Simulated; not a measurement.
# Ga2W, a composed functional: a self-consistent calculation at fixed positions

Program: an electronic-structure code (development build), plane waves with its own PAW datasets. The cell is a known structure type with other elements put in, at an estimated volume. It was generated, and needn't be a real material.

## Input

Lengths are in Å, energies in eV and positions fractional. Keys for the starting density, mixing and convergence are left out.

```yaml
crystal:
  lattice:
    - [0.0, 3.35890814, 0.0]
    - [3.35890814, 0.0, 0.0]
    - [1.67945457, 1.67945457, -4.09171621]
  atoms:
    - { symbol: Ga, position: [0.3347, 0.3347, 0.3306] }
    - { symbol: Ga, position: [0.6653, 0.6653, 0.6694] }
    - { symbol: W, position: [0.0, 0.0, 0.0] }
kpoints:
  mp_grid: { grid: [6, 6, 5], shift: [0.5, 0.5, 0.0] }
magnetization:
  spin_polarized: false
scf:
  occupations: { method: gaussian, width: 0.129 }
  lower_state_search: "off"
hamiltonian:
  pseudopotentials: { kind: paw }
  xc:
    exchange: { pbe: { weight: 1.0, kappa: 0.746, mu: 0.1129 } }
    correlation: pbesol
basis:
  ecutwfc: 420
```

## Result

- Free energy: -17714.4358 eV per cell, -5904.8119 eV per atom (its zero depends on the PAW datasets)
- Energy extrapolated to zero smearing: -17714.4242 eV per cell
- Valence electrons: 40
- k-points at the start of the run: 54
- Spin: not polarised

Electrons near each atom are the smooth valence density's integral over a sphere (radii in Å: Ga 1.40, W 1.40). The spheres may overlap, only waves up to 11 Å⁻¹ are summed, and the values aren't ionic charges.

| Atom | Electrons |
|---|---|
| Ga 1 | 12.39 |
| Ga 2 | 12.39 |
| W 3 | 12.47 |

Long-wave Fourier components of the smooth valence density, as its integral over the cell times exp(-iG·r), in electrons:

| h k l | d, Å | Re | Im |
|---|---|---|---|
| 0 0 1 | 4.092 | -0.44 | 0.00 |
| 0 1 0 | 3.107 | -1.79 | 0.00 |
| 0 1 1 | 3.107 | -1.78 | 0.00 |
| 1 0 0 | 3.107 | -1.79 | 0.00 |
| 1 0 1 | 3.107 | -1.78 | 0.00 |
| 1 1 1 | 2.375 | 21.0 | 0.00 |
| 1 -1 0 | 2.375 | 21.0 | 0.00 |
| 0 1 2 | 2.118 | 18.7 | 0.00 |
| 0 1 -1 | 2.118 | 18.7 | 0.00 |
| 1 0 2 | 2.118 | 18.7 | 0.00 |
| 1 0 -1 | 2.118 | 18.7 | 0.00 |
| 1 -1 1 | 2.054 | -2.79 | 0.00 |
| 1 1 0 | 2.054 | -2.78 | 0.00 |
| 1 1 2 | 2.054 | -2.79 | 0.00 |

This state isn't known to be the ground state.
